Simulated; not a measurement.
# Rb4As4Si2, PBEsol: a self-consistent calculation at fixed positions

Program: an electronic-structure code (development build), plane waves with its own PAW datasets. The cell is a known structure type with other elements put in, at an estimated volume, with no exact symmetry. It was generated, and needn't be a real material.

## Input

Lengths are in Å, energies in eV and positions fractional. Keys for the starting density, mixing and convergence are left out.

```yaml
crystal:
  lattice:
    - [6.98806593, -0.0149807, -0.01984284]
    - [3.50975445, -7.29972069, -0.06522249]
    - [0.01725587, -0.04582321, -6.04032065]
  atoms:
    - { symbol: Rb, position: [0.386766, 0.188835, 0.750741] }
    - { symbol: Rb, position: [0.574085, 0.824361, 0.249773] }
    - { symbol: Rb, position: [0.792318, 0.414262, 0.749089] }
    - { symbol: Rb, position: [0.217436, 0.582288, 0.226463] }
    - { symbol: As, position: [0.281076, 0.79785, 0.752948] }
    - { symbol: As, position: [0.713693, 0.204522, 0.243863] }
    - { symbol: As, position: [0.080138, 0.211045, 0.239975] }
    - { symbol: As, position: [0.91413, 0.800785, 0.750002] }
    - { symbol: Si, position: [0.000483, 0.008425, 0.995119] }
    - { symbol: Si, position: [0.009294, 0.997774, 0.502358] }
kpoints:
  mp_grid: { grid: [3, 3, 3], shift: [0.5, 0.0, 0.5] }
magnetization:
  spin_polarized: false
scf:
  occupations: { method: fermi_dirac }
  lower_state_search: "off"
hamiltonian:
  pseudopotentials: { kind: paw }
  xc: pbesol
basis:
  ecutwfc: 420
```

## Result

- Free energy: -33363.6831 eV per cell, -3336.3683 eV per atom (its zero depends on the PAW datasets)
- Energy extrapolated to zero smearing: -33363.6016 eV per cell
- Valence electrons: 104
- k-points at the start of the run: 14
- Spin: not polarised

Electrons near each atom are the smooth valence density's integral over a sphere (radii in Å: Rb 1.40, As 1.40, Si 1.40). The spheres may overlap, only waves up to 11 Å⁻¹ are summed, and the values aren't ionic charges.

| Atom | Electrons |
|---|---|
| Rb 1 | 7.45 |
| Rb 2 | 7.45 |
| Rb 3 | 7.49 |
| Rb 4 | 7.48 |
| As 5 | 14.13 |
| As 6 | 14.06 |
| As 7 | 14.07 |
| As 8 | 14.07 |
| Si 9 | 3.36 |
| Si 10 | 3.34 |

Long-wave Fourier components of the smooth valence density, as its integral over the cell times exp(-iG·r), in electrons:

| h k l | d, Å | Re | Im |
|---|---|---|---|
| 0 1 0 | 7.292 | 15.4 | -0.89 |
| 1 1 0 | 6.312 | 15.4 | -1.04 |
| 1 0 0 | 6.291 | 15.4 | -1.42 |
| 0 0 1 | 6.040 | 2.68 | 0.23 |
| 0 1 1 | 4.686 | -30.8 | 0.01 |
| 0 1 -1 | 4.617 | 30.0 | -1.43 |
| 1 1 1 | 4.389 | -6.06 | 0.18 |
| 1 0 -1 | 4.360 | -5.96 | -2.41 |
| 1 0 1 | 4.354 | 7.30 | 0.56 |
| 1 1 -1 | 4.339 | 7.33 | 0.28 |
| 1 2 0 | 3.998 | -9.53 | 1.21 |
| 1 -1 0 | 3.983 | -8.65 | 0.93 |
| 0 2 0 | 3.646 | -36.1 | 2.23 |
| 2 1 0 | 3.494 | -7.62 | 0.91 |

This state isn't known to be the ground state.
